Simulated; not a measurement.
# Lu4Si4Mn4, PBE: a self-consistent calculation at fixed positions

Program: an electronic-structure code (development build), plane waves with its own PAW datasets. The cell is strained, with displaced atoms. It was generated, and needn't be a real material.

## Input

Lengths are in Å, energies in eV and positions fractional. Keys for the starting density, mixing and convergence are left out.

```yaml
crystal:
  lattice:
    - [6.840125, -0.130672, 0.07941]
    - [-0.075912, 4.002296, -0.020549]
    - [0.091275, -0.040657, 8.032083]
  atoms:
    - { symbol: Lu, position: [0.020864, 0.244271, 0.690016] }
    - { symbol: Lu, position: [0.476344, 0.740716, 0.198225] }
    - { symbol: Lu, position: [0.52686, 0.253883, 0.800593] }
    - { symbol: Lu, position: [0.976731, 0.788089, 0.333106] }
    - { symbol: Si, position: [0.274264, 0.254025, 0.356205] }
    - { symbol: Si, position: [0.23096, 0.731263, 0.851937] }
    - { symbol: Si, position: [0.795361, 0.274024, 0.116997] }
    - { symbol: Si, position: [0.698657, 0.734197, 0.618988] }
    - { symbol: Mn, position: [0.157243, 0.240934, 0.079717] }
    - { symbol: Mn, position: [0.341846, 0.795052, 0.574392] }
    - { symbol: Mn, position: [0.644129, 0.274661, 0.433554] }
    - { symbol: Mn, position: [0.85867, 0.743876, 0.957444] }
kpoints:
  mp_grid: { grid: [3, 5, 3], shift: [0.5, 0.0, 0.0] }
magnetization:
  spin_polarized: false
scf:
  occupations: { method: fermi_dirac }
  lower_state_search: "off"
hamiltonian:
  pseudopotentials: { kind: paw }
  xc: pbe
basis:
  ecutwfc: 420
```

## Result

- Free energy: -77071.2819 eV per cell, -6422.6068 eV per atom (its zero depends on the PAW datasets)
- Energy extrapolated to zero smearing: -77070.9660 eV per cell
- Valence electrons: 176
- k-points at the start of the run: 23
- Spin: not polarised

Electrons near each atom are the smooth valence density's integral over a sphere (radii in Å: Lu 1.40, Si 1.40, Mn 1.40). The spheres may overlap, only waves up to 11 Å⁻¹ are summed, and the values aren't ionic charges.

| Atom | Electrons |
|---|---|
| Lu 1 | 22.90 |
| Lu 2 | 22.93 |
| Lu 3 | 22.97 |
| Lu 4 | 22.94 |
| Si 5 | 3.57 |
| Si 6 | 3.48 |
| Si 7 | 3.51 |
| Si 8 | 3.53 |
| Mn 9 | 14.44 |
| Mn 10 | 14.54 |
| Mn 11 | 14.47 |
| Mn 12 | 14.45 |

Long-wave Fourier components of the smooth valence density, as the integral over the cell of the density times exp(-iG·r), in electrons:

| h k l | d, Å | Re | Im |
|---|---|---|---|
| 0 0 1 | 8.030 | -5.05 | -0.81 |
| 1 0 0 | 6.835 | 0.16 | -0.99 |
| 1 0 1 | 5.264 | -2.08 | -0.09 |
| 1 0 -1 | 5.148 | -2.34 | 0.64 |
| 0 0 2 | 4.015 | -24.7 | -1.63 |
| 0 1 0 | 4.000 | 4.69 | -0.89 |
| 0 1 -1 | 3.594 | -50.4 | 0.04 |
| 0 1 1 | 3.567 | 41.8 | -1.92 |
| 1 -1 0 | 3.511 | 5.48 | -5.33 |
| 1 0 2 | 3.497 | -20.3 | 5.88 |
| 1 0 -2 | 3.428 | 36.0 | 2.35 |
| 2 0 0 | 3.418 | 51.1 | -0.15 |
| 1 1 0 | 3.397 | 6.40 | -3.61 |
| 1 -1 1 | 3.241 | 25.6 | -4.14 |

This state isn't known to be the ground state. Spin polarisation was switched off, and a magnetic state may lie much lower.
